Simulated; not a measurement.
# HgS4Cd, PBE: a self-consistent calculation at fixed positions

Program: an electronic-structure code (development build), plane waves with its own PAW datasets. The cell matches entry 8104216 of the Crystallography Open Database, at 0.970 times its volume per atom.

## Input

Lengths are in Å, energies in eV and positions fractional. Keys for the starting density, mixing and convergence are left out.

```yaml
crystal:
  lattice:
    - [0.0, 0.0, 4.286336]
    - [5.682117, -5.682117, 2.143168]
    - [5.682117, 5.682117, -2.143168]
  atoms:
    - { symbol: Hg, position: [0.0, 0.0, 0.0] }
    - { symbol: S, position: [0.424, 0.014, 0.282] }
    - { symbol: S, position: [0.562, 0.282, 0.986] }
    - { symbol: S, position: [0.156, 0.986, 0.718] }
    - { symbol: S, position: [0.858, 0.718, 0.014] }
    - { symbol: Cd, position: [0.75, 0.5, 0.5] }
kpoints:
  mp_grid: { grid: [5, 3, 3], shift: [0.5, 0.0, 0.0] }
magnetization:
  spin_polarized: false
scf:
  occupations: { method: fermi_dirac }
  lower_state_search: "off"
hamiltonian:
  pseudopotentials: { kind: paw }
  xc: pbe
basis:
  ecutwfc: 420
```

## Result

- Free energy: -25667.7385 eV per cell, -4277.9564 eV per atom (its zero depends on the PAW datasets)
- Energy extrapolated to zero smearing: -25667.4397 eV per cell
- Valence electrons: 64
- k-points at the start of the run: 23
- Spin: not polarised

Electrons near each atom are the smooth valence density's integral over a sphere (radii in Å: Hg 1.40, S 1.32, Cd 1.40). The spheres may overlap, only waves up to 11 Å⁻¹ are summed, and the values aren't ionic charges.

| Atom | Electrons |
|---|---|
| Hg 1 | 18.50 |
| S 2 | 4.85 |
| S 3 | 4.85 |
| S 4 | 4.84 |
| S 5 | 4.84 |
| Cd 6 | 18.47 |

Long-wave Fourier components of the smooth valence density, as its integral over the cell times exp(-iG·r), in electrons:

| h k l | d, Å | Re | Im |
|---|---|---|---|
| 0 0 1 | 8.036 | 8.42 | 0.00 |
| 0 1 0 | 8.036 | 8.42 | 0.00 |
| 0 1 1 | 5.682 | 30.9 | 0.00 |
| 0 1 -1 | 5.682 | 30.9 | 0.00 |
| 0 0 2 | 4.018 | 31.1 | 0.00 |
| 0 2 0 | 4.018 | 31.1 | 0.00 |
| 1 0 -1 | 4.011 | 12.7 | -15.2 |
| 1 1 -1 | 4.011 | 12.7 | 15.2 |
| 1 0 0 | 4.011 | 12.7 | 15.2 |
| 1 1 0 | 4.011 | 12.7 | -15.2 |
| 0 1 -2 | 3.594 | -9.42 | 0.00 |
| 0 1 2 | 3.594 | -6.76 | 0.00 |
| 0 2 -1 | 3.594 | -6.76 | 0.00 |
| 0 2 1 | 3.594 | -9.42 | 0.00 |

This state isn't known to be the ground state.
